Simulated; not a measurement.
# Mg4F8, a composed functional: a self-consistent calculation at fixed positions

Program: an electronic-structure code (development build), plane waves with its own PAW datasets. The cell is a slab in vacuum. It was generated, and needn't be a real material.

## Input

Lengths are in Å, energies in eV and positions fractional. Keys for the starting density, mixing and convergence are left out.

```yaml
crystal:
  lattice:
    - [4.651931, 0.0, 0.0]
    - [-0.104779, -4.726737, 0.0]
    - [0.0, 0.0, 20.72360358]
  atoms:
    - { symbol: Mg, position: [0.994192, 0.03262, 0.56062032] }
    - { symbol: Mg, position: [0.998837, 0.505845, 0.44376333] }
    - { symbol: Mg, position: [0.484456, 0.498175, 0.55727942] }
    - { symbol: Mg, position: [0.498795, 0.01103, 0.4448163] }
    - { symbol: F, position: [0.356751, 0.32672, 0.41312881] }
    - { symbol: F, position: [0.611927, 0.173436, 0.52069532] }
    - { symbol: F, position: [0.166863, 0.861662, 0.47457325] }
    - { symbol: F, position: [0.810871, 0.674191, 0.58800164] }
    - { symbol: F, position: [0.683079, 0.689437, 0.46734665] }
    - { symbol: F, position: [0.290314, 0.857574, 0.58983967] }
    - { symbol: F, position: [0.817017, 0.176035, 0.41016033] }
    - { symbol: F, position: [0.121759, 0.334381, 0.5133642] }
kpoints:
  mp_grid: { grid: [4, 4, 1], shift: [0.5, 0.5, 0.0] }
magnetization:
  spin_polarized: false
scf:
  occupations: { method: fermi_dirac }
  lower_state_search: "off"
hamiltonian:
  pseudopotentials: { kind: paw }
  xc: { exchange: { rpw86: 0.66, slater: 0.34 }, correlation: pbe }
efield:
  axis: 3
  dipole_correction: true
basis:
  ecutwfc: 420
```

## Result

- Free energy: -14126.3711 eV per cell, -1177.1976 eV per atom (its zero depends on the PAW datasets)
- Energy extrapolated to zero smearing: -14126.3711 eV per cell
- Valence electrons: 96
- k-points at the start of the run: 8
- Spin: not polarised

Electrons near each atom are the smooth valence density's integral over a sphere (radii in Å: Mg 1.40, F 0.96). The spheres may overlap, only waves up to 11 Å⁻¹ are summed, and the values aren't ionic charges.

| Atom | Electrons |
|---|---|
| Mg 1 | 10.41 |
| Mg 2 | 10.79 |
| Mg 3 | 9.95 |
| Mg 4 | 11.51 |
| F 5 | 6.79 |
| F 6 | 6.82 |
| F 7 | 6.82 |
| F 8 | 6.76 |
| F 9 | 6.82 |
| F 10 | 6.78 |
| F 11 | 6.79 |
| F 12 | 6.85 |

Long-wave Fourier components of the smooth valence density, as its integral over the cell times exp(-iG·r), in electrons:

| h k l | d, Å | Re | Im |
|---|---|---|---|
| 0 0 1 | 20.724 | -88.2 | -0.71 |
| 0 0 2 | 10.362 | 67.1 | 1.51 |
| 0 0 3 | 6.908 | -38.7 | -2.42 |
| 0 0 4 | 5.181 | 10.1 | 3.35 |
| 0 1 0 | 4.727 | 2.36 | -3.10 |
| 1 0 0 | 4.651 | -0.26 | 0.11 |
| 0 1 1 | 4.608 | -10.4 | 3.70 |
| 0 1 -1 | 4.608 | 6.24 | 2.26 |
| 1 0 1 | 4.538 | 1.27 | 1.02 |
| 1 0 -1 | 4.538 | -0.82 | -0.94 |
| 0 1 2 | 4.300 | 14.2 | -3.80 |
| 0 1 -2 | 4.300 | -11.5 | -1.51 |
| 1 0 2 | 4.243 | -1.83 | -2.05 |
| 1 0 -2 | 4.243 | 1.57 | 1.15 |

This state isn't known to be the ground state.
